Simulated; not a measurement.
# Cu2La2Se2O2, a composed functional: a self-consistent calculation at fixed positions

Program: an electronic-structure code (development build), plane waves with its own PAW datasets. The cell is strained, with displaced atoms. It was generated, and needn't be a real material.

## Input

Lengths are in Å, energies in eV and positions fractional. Keys for the starting density, mixing and convergence are left out.

```yaml
crystal:
  lattice:
    - [4.164492, 0.024173, -0.022624]
    - [0.024173, 4.212989, 0.051553]
    - [-0.048938, 0.111513, 8.790242]
  atoms:
    - { symbol: Cu, position: [0.293508, 0.634642, 0.516695] }
    - { symbol: Cu, position: [0.746771, 0.304861, 0.482698] }
    - { symbol: La, position: [0.226278, 0.316302, 0.120497] }
    - { symbol: La, position: [0.714651, 0.742667, 0.879523] }
    - { symbol: Se, position: [0.230758, 0.288754, 0.654027] }
    - { symbol: Se, position: [0.766776, 0.73229, 0.3185] }
    - { symbol: O, position: [0.231999, 0.774114, 0.018901] }
    - { symbol: O, position: [0.764602, 0.255066, 0.022484] }
kpoints:
  mp_grid: { grid: [4, 4, 2], shift: [0.0, 0.5, 0.0] }
magnetization:
  spin_polarized: false
scf:
  occupations: { method: fermi_dirac }
  lower_state_search: "off"
hamiltonian:
  pseudopotentials: { kind: paw }
  xc: { exchange: { pbe: 0.55, b88: 0.45 }, correlation: pbe }
basis:
  ecutwfc: 420
```

## Result

- Free energy: -37872.4446 eV per cell, -4734.0556 eV per atom (its zero depends on the PAW datasets)
- Energy extrapolated to zero smearing: -37872.4443 eV per cell
- Valence electrons: 104
- k-points at the start of the run: 16
- Spin: not polarised

Electrons near each atom are the smooth valence density's integral over a sphere (radii in Å: Cu 1.40, La 1.40, Se 1.40, O 0.95). The spheres may overlap, only waves up to 11 Å⁻¹ are summed, and the values aren't ionic charges.

| Atom | Electrons |
|---|---|
| Cu 1 | 19.19 |
| Cu 2 | 18.63 |
| La 3 | 8.55 |
| La 4 | 8.19 |
| Se 5 | 15.77 |
| Se 6 | 15.11 |
| O 7 | 5.76 |
| O 8 | 5.75 |

Long-wave Fourier components of the smooth valence density, as its integral over the cell times exp(-iG·r), in electrons:

| h k l | d, Å | Re | Im |
|---|---|---|---|
| 0 0 1 | 8.788 | -26.0 | -2.96 |
| 0 0 2 | 4.394 | 30.2 | -5.07 |
| 0 1 0 | 4.212 | -23.3 | -2.47 |
| 1 0 0 | 4.164 | -1.18 | 0.52 |
| 0 1 1 | 3.836 | 27.8 | 4.62 |
| 1 0 -1 | 3.779 | -13.4 | 3.03 |
| 0 1 -1 | 3.762 | 6.03 | 5.41 |
| 1 0 1 | 3.747 | 21.3 | -0.81 |
| 0 1 2 | 3.079 | -33.7 | -2.14 |
| 1 0 -2 | 3.039 | 28.1 | -1.36 |
| 1 0 2 | 3.006 | -36.7 | -3.99 |
| 0 1 -2 | 3.003 | 8.67 | -9.89 |
| 1 1 0 | 2.979 | 6.52 | 2.25 |
| 1 -1 0 | 2.944 | -2.39 | 10.4 |

This state isn't known to be the ground state.
